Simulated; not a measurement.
# Fe4F12, a composed functional: a self-consistent calculation at fixed positions

Program: an electronic-structure code (development build), plane waves with its own PAW datasets. The cell is a known structure type with other elements put in, at an estimated volume. It was generated, and needn't be a real material.

## Input

Lengths are in Å, energies in eV and positions fractional. Keys for the starting density, mixing and convergence are left out.

```yaml
crystal:
  lattice:
    - [5.720658, 0.0, 0.0]
    - [0.0, 6.165428, 0.0]
    - [0.0, 0.0, 3.943745]
  atoms:
    - { symbol: Fe, position: [0.3677, 0.25, 0.0608] }
    - { symbol: Fe, position: [0.1323, 0.75, 0.5608] }
    - { symbol: Fe, position: [0.8677, 0.25, 0.4392] }
    - { symbol: Fe, position: [0.6323, 0.75, 0.9392] }
    - { symbol: F, position: [0.5228, 0.25, 0.5875] }
    - { symbol: F, position: [0.9772, 0.75, 0.0875] }
    - { symbol: F, position: [0.0228, 0.25, 0.9125] }
    - { symbol: F, position: [0.4772, 0.75, 0.4125] }
    - { symbol: F, position: [0.1638, 0.0639, 0.3781] }
    - { symbol: F, position: [0.3362, 0.9361, 0.8781] }
    - { symbol: F, position: [0.6638, 0.4361, 0.1219] }
    - { symbol: F, position: [0.8362, 0.5639, 0.6219] }
    - { symbol: F, position: [0.8362, 0.9361, 0.6219] }
    - { symbol: F, position: [0.6638, 0.0639, 0.1219] }
    - { symbol: F, position: [0.3362, 0.5639, 0.8781] }
    - { symbol: F, position: [0.1638, 0.4361, 0.3781] }
kpoints:
  mp_grid: { grid: [3, 3, 5], shift: [0.0, 0.0, 0.5] }
magnetization:
  spin_polarized: false
scf:
  occupations: { method: fermi_dirac, width: 0.0336 }
  lower_state_search: "off"
hamiltonian:
  pseudopotentials: { kind: paw }
  xc:
    exchange: { pbe: { weight: 1.0, kappa: 0.512, mu: 0.2695 } }
    correlation: lyp
basis:
  ecutwfc: 420
```

## Result

- Free energy: -27686.9119 eV per cell, -1730.4320 eV per atom (its zero depends on the PAW datasets)
- Energy extrapolated to zero smearing: -27686.8717 eV per cell
- Valence electrons: 148
- k-points at the start of the run: 12
- Spin: not polarised

Electrons near each atom are the smooth valence density's integral over a sphere (radii in Å: Fe 1.40, F 0.96). The spheres may overlap, only waves up to 11 Å⁻¹ are summed, and the values aren't ionic charges.

| Atom | Electrons |
|---|---|
| Fe 1 | 15.69 |
| Fe 2 | 15.69 |
| Fe 3 | 15.69 |
| Fe 4 | 15.69 |
| F 5 | 6.68 |
| F 6 | 6.68 |
| F 7 | 6.68 |
| F 8 | 6.68 |
| F 9 | 6.70 |
| F 10 | 6.70 |
| F 11 | 6.70 |
| F 12 | 6.70 |
| F 13 | 6.70 |
| F 14 | 6.70 |
| F 15 | 6.70 |
| F 16 | 6.70 |

Long-wave Fourier components of the smooth valence density, as its integral over the cell times exp(-iG·r), in electrons:

| h k l | d, Å | Re | Im |
|---|---|---|---|
| 0 1 1 | 3.322 | -17.9 | 0.00 |
| 0 1 -1 | 3.322 | 17.9 | 0.00 |
| 1 0 1 | 3.247 | -26.7 | 0.00 |
| 1 0 -1 | 3.247 | -26.7 | 0.00 |
| 0 2 0 | 3.083 | -36.9 | 0.00 |
| 1 1 1 | 2.873 | -22.4 | 0.00 |
| 1 1 -1 | 2.873 | -22.4 | 0.00 |
| 1 -1 1 | 2.873 | 22.4 | 0.00 |
| 1 -1 -1 | 2.873 | 22.4 | 0.00 |
| 2 0 0 | 2.860 | -3.43 | 0.00 |
| 2 1 0 | 2.595 | 21.7 | 0.00 |
| 2 -1 0 | 2.595 | -21.7 | 0.00 |
| 2 0 1 | 2.315 | -5.54 | 0.00 |
| 2 0 -1 | 2.315 | 5.54 | 0.00 |

This state isn't known to be the ground state.
